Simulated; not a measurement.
# Ba2YbPrO6, PBE: a self-consistent calculation at fixed positions

Program: an electronic-structure code (development build), plane waves with its own PAW datasets. The cell is disordered. It was generated, and needn't be a real material.

## Input

Lengths are in Å, energies in eV and positions fractional. Keys for the starting density, mixing and convergence are left out.

```yaml
crystal:
  lattice:
    - [4.776045, -0.286207, 0.360971]
    - [-0.438014, 5.418462, -0.527554]
    - [0.208693, 0.302984, 6.792398]
  atoms:
    - { symbol: Ba, position: [0.627901, 0.560689, 0.428967] }
    - { symbol: Ba, position: [0.298885, 0.31305, 0.017494] }
    - { symbol: Yb, position: [0.118118, 0.69671, 0.725566] }
    - { symbol: Pr, position: [0.652802, 0.872379, 0.029073] }
    - { symbol: O, position: [0.158386, 0.048384, 0.329497] }
    - { symbol: O, position: [0.829656, 0.450122, 0.008571] }
    - { symbol: O, position: [0.504789, 0.049212, 0.364023] }
    - { symbol: O, position: [0.114685, 0.458347, 0.35557] }
    - { symbol: O, position: [0.161011, 0.274381, 0.623554] }
    - { symbol: O, position: [0.975435, 0.090465, 0.781776] }
kpoints:
  mp_grid: { grid: [4, 4, 3], shift: [0.5, 0.5, 0.5] }
magnetization:
  spin_polarized: false
scf:
  occupations: { method: fermi_dirac }
  lower_state_search: "off"
hamiltonian:
  pseudopotentials: { kind: paw }
  xc: pbe
basis:
  ecutwfc: 420
```

## Result

- Free energy: -36027.9458 eV per cell, -3602.7946 eV per atom (its zero depends on the PAW datasets)
- Energy extrapolated to zero smearing: -36027.6286 eV per cell
- Valence electrons: 93
- k-points at the start of the run: 24
- Spin: not polarised

Electrons near each atom are the smooth valence density's integral over a sphere (radii in Å: Ba 1.40, Yb 1.40, Pr 1.40, O 0.95). The spheres may overlap, only waves up to 11 Å⁻¹ are summed, and the values aren't ionic charges.

| Atom | Electrons |
|---|---|
| Ba 1 | 7.48 |
| Ba 2 | 7.59 |
| Yb 3 | 22.13 |
| Pr 4 | 10.50 |
| O 5 | 5.36 |
| O 6 | 5.57 |
| O 7 | 5.45 |
| O 8 | 5.53 |
| O 9 | 5.46 |
| O 10 | 5.58 |

Long-wave Fourier components of the smooth valence density, as its integral over the cell times exp(-iG·r), in electrons:

| h k l | d, Å | Re | Im |
|---|---|---|---|
| 0 0 1 | 6.761 | 0.66 | 10.8 |
| 0 1 0 | 5.399 | -5.70 | 7.80 |
| 1 0 0 | 4.725 | 16.0 | -14.6 |
| 0 1 -1 | 4.304 | 17.2 | 4.87 |
| 0 1 1 | 4.138 | -11.1 | -4.66 |
| 1 0 1 | 4.060 | 7.38 | 33.0 |
| 1 -1 0 | 3.835 | -5.48 | -0.29 |
| 1 0 -1 | 3.709 | -14.0 | -8.93 |
| 1 -1 1 | 3.499 | 4.77 | -4.61 |
| 0 0 2 | 3.380 | -7.67 | 4.85 |
| 1 1 0 | 3.329 | -9.35 | 6.69 |
| 1 -1 -1 | 3.192 | -0.90 | 12.5 |
| 1 1 1 | 3.039 | -17.2 | 13.6 |
| 1 1 -1 | 2.937 | 11.5 | -13.9 |

This state isn't known to be the ground state.
